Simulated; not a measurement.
# LuPb3, a composed functional: a self-consistent calculation at fixed positions

Program: an electronic-structure code (development build), plane waves with its own PAW datasets. The cell is a known structure type with other elements put in, at an estimated volume. It was generated, and needn't be a real material.

## Input

Lengths are in Å, energies in eV and positions fractional. Keys for the starting density, mixing and convergence are left out.

```yaml
crystal:
  lattice:
    - [4.738774, 0.0, 0.0]
    - [0.0, 4.738774, 0.0]
    - [0.0, 0.0, 4.738774]
  atoms:
    - { symbol: Lu, position: [0.0, 0.0, 0.0] }
    - { symbol: Pb, position: [0.0, 0.5, 0.5] }
    - { symbol: Pb, position: [0.5, 0.0, 0.5] }
    - { symbol: Pb, position: [0.5, 0.5, 0.0] }
kpoints:
  mp_grid: { grid: [2, 2, 2], shift: [0, 0, 0] }
magnetization:
  spin_polarized: false
scf:
  occupations: { method: methfessel_paxton, width: 0.0215 }
hamiltonian:
  pseudopotentials: { kind: paw }
  xc: { exchange: pbe, correlation: pbe, exx: { coeff: 0.433 } }
basis:
  ecutwfc: 420
```

## Result

The hybrid ran on the mesh above. Its free energy and density were then corrected to a 4×4×4 mesh, by adding the change that a PBE run showed between the two meshes.

- Free energy: -50451.2138 eV per cell, -12612.8034 eV per atom (its zero depends on the PAW datasets)
- Valence electrons: 67
- k-points at the start of the run: 4
- Spin: not polarised

Electrons near each atom are the smooth valence density's integral over a sphere (radii in Å: Lu 1.40, Pb 1.40). The spheres may overlap, only waves up to 11 Å⁻¹ are summed, and the values aren't ionic charges.

| Atom | Electrons |
|---|---|
| Lu 1 | 22.71 |
| Pb 2 | 12.09 |
| Pb 3 | 12.09 |
| Pb 4 | 12.09 |

Long-wave Fourier components of the smooth valence density, as its integral over the cell times exp(-iG·r), in electrons:

| h k l | d, Å | Re | Im |
|---|---|---|---|
| 0 0 1 | 4.739 | 10.3 | 0.00 |
| 0 1 0 | 4.739 | 10.3 | 0.00 |
| 1 0 0 | 4.739 | 10.3 | 0.00 |
| 0 1 1 | 3.351 | 9.73 | 0.00 |
| 0 1 -1 | 3.351 | 9.73 | 0.00 |
| 1 0 1 | 3.351 | 9.73 | 0.00 |
| 1 0 -1 | 3.351 | 9.73 | 0.00 |
| 1 1 0 | 3.351 | 9.73 | 0.00 |
| 1 -1 0 | 3.351 | 9.73 | 0.00 |
| 1 1 1 | 2.736 | 36.4 | 0.00 |
| 1 1 -1 | 2.736 | 36.4 | 0.00 |
| 1 -1 1 | 2.736 | 36.4 | 0.00 |
| 1 -1 -1 | 2.736 | 36.4 | 0.00 |
| 0 0 2 | 2.369 | 31.3 | 0.00 |

This state isn't known to be the ground state.
